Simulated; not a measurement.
# Pd2Mn6N2, PBE: a self-consistent calculation at fixed positions

Program: an electronic-structure code (development build), plane waves with its own PAW datasets. The cell is strained, with displaced atoms. It was generated, and needn't be a real material.

## Input

Lengths are in Å, energies in eV and positions fractional. Keys for the starting density, mixing and convergence are left out.

```yaml
crystal:
  lattice:
    - [3.866143, -0.004764, -3.876397]
    - [-0.007374, 3.841829, -0.00261]
    - [3.854704, -0.009985, 3.864957]
  atoms:
    - { symbol: Pd, position: [0.007881, 0.997079, 0.007894] }
    - { symbol: Pd, position: [0.498097, 0.011274, 0.496201] }
    - { symbol: Mn, position: [0.226617, 0.48321, 0.752429] }
    - { symbol: Mn, position: [0.720535, 0.504086, 0.246361] }
    - { symbol: Mn, position: [0.994525, 0.985562, 0.509886] }
    - { symbol: Mn, position: [0.479091, 0.98199, 0.027271] }
    - { symbol: Mn, position: [0.259934, 0.489304, 0.24168] }
    - { symbol: Mn, position: [0.756604, 0.503341, 0.731006] }
    - { symbol: "N", position: [0.026394, 0.491219, 0.501959] }
    - { symbol: "N", position: [0.501768, 0.485792, 0.990285] }
kpoints:
  mp_grid: { grid: [4, 5, 4], shift: [0.0, 0.0, 0.0] }
magnetization:
  spin_polarized: false
scf:
  occupations: { method: fermi_dirac }
  lower_state_search: "off"
hamiltonian:
  pseudopotentials: { kind: paw }
  xc: pbe
basis:
  ecutwfc: 420
```

## Result

- Free energy: -38107.0988 eV per cell, -3810.7099 eV per atom (its zero depends on the PAW datasets)
- Energy extrapolated to zero smearing: -38106.8684 eV per cell
- Valence electrons: 136
- k-points at the start of the run: 42
- Spin: not polarised

Electrons near each atom are the smooth valence density's integral over a sphere (radii in Å: Pd 1.40, Mn 1.40, N 1.02). The spheres may overlap, only waves up to 11 Å⁻¹ are summed, and the values aren't ionic charges.

| Atom | Electrons |
|---|---|
| Pd 1 | 17.41 |
| Pd 2 | 17.44 |
| Mn 3 | 15.38 |
| Mn 4 | 15.04 |
| Mn 5 | 15.09 |
| Mn 6 | 15.15 |
| Mn 7 | 15.24 |
| Mn 8 | 14.97 |
| N 9 | 5.27 |
| N 10 | 5.22 |

Long-wave Fourier components of the smooth valence density, as its integral over the cell times exp(-iG·r), in electrons:

| h k l | d, Å | Re | Im |
|---|---|---|---|
| 1 0 0 | 5.475 | -0.75 | -2.99 |
| 0 0 1 | 5.459 | -0.57 | -2.35 |
| 1 0 -1 | 3.871 | -3.24 | -11.2 |
| 1 0 1 | 3.860 | -4.31 | 3.69 |
| 0 1 0 | 3.842 | -4.02 | -0.34 |
| 1 -1 0 | 3.147 | 3.05 | -2.06 |
| 0 1 -1 | 3.147 | -0.44 | 3.31 |
| 1 1 0 | 3.142 | -1.43 | -0.44 |
| 0 1 1 | 3.136 | 0.81 | -1.10 |
| 2 0 0 | 2.737 | 8.61 | -3.07 |
| 0 0 2 | 2.729 | 7.56 | -8.32 |
| 1 1 -1 | 2.729 | 8.64 | -0.56 |
| 1 -1 1 | 2.728 | 8.11 | -0.65 |
| 1 -1 -1 | 2.725 | 8.04 | 2.95 |

This state isn't known to be the ground state.
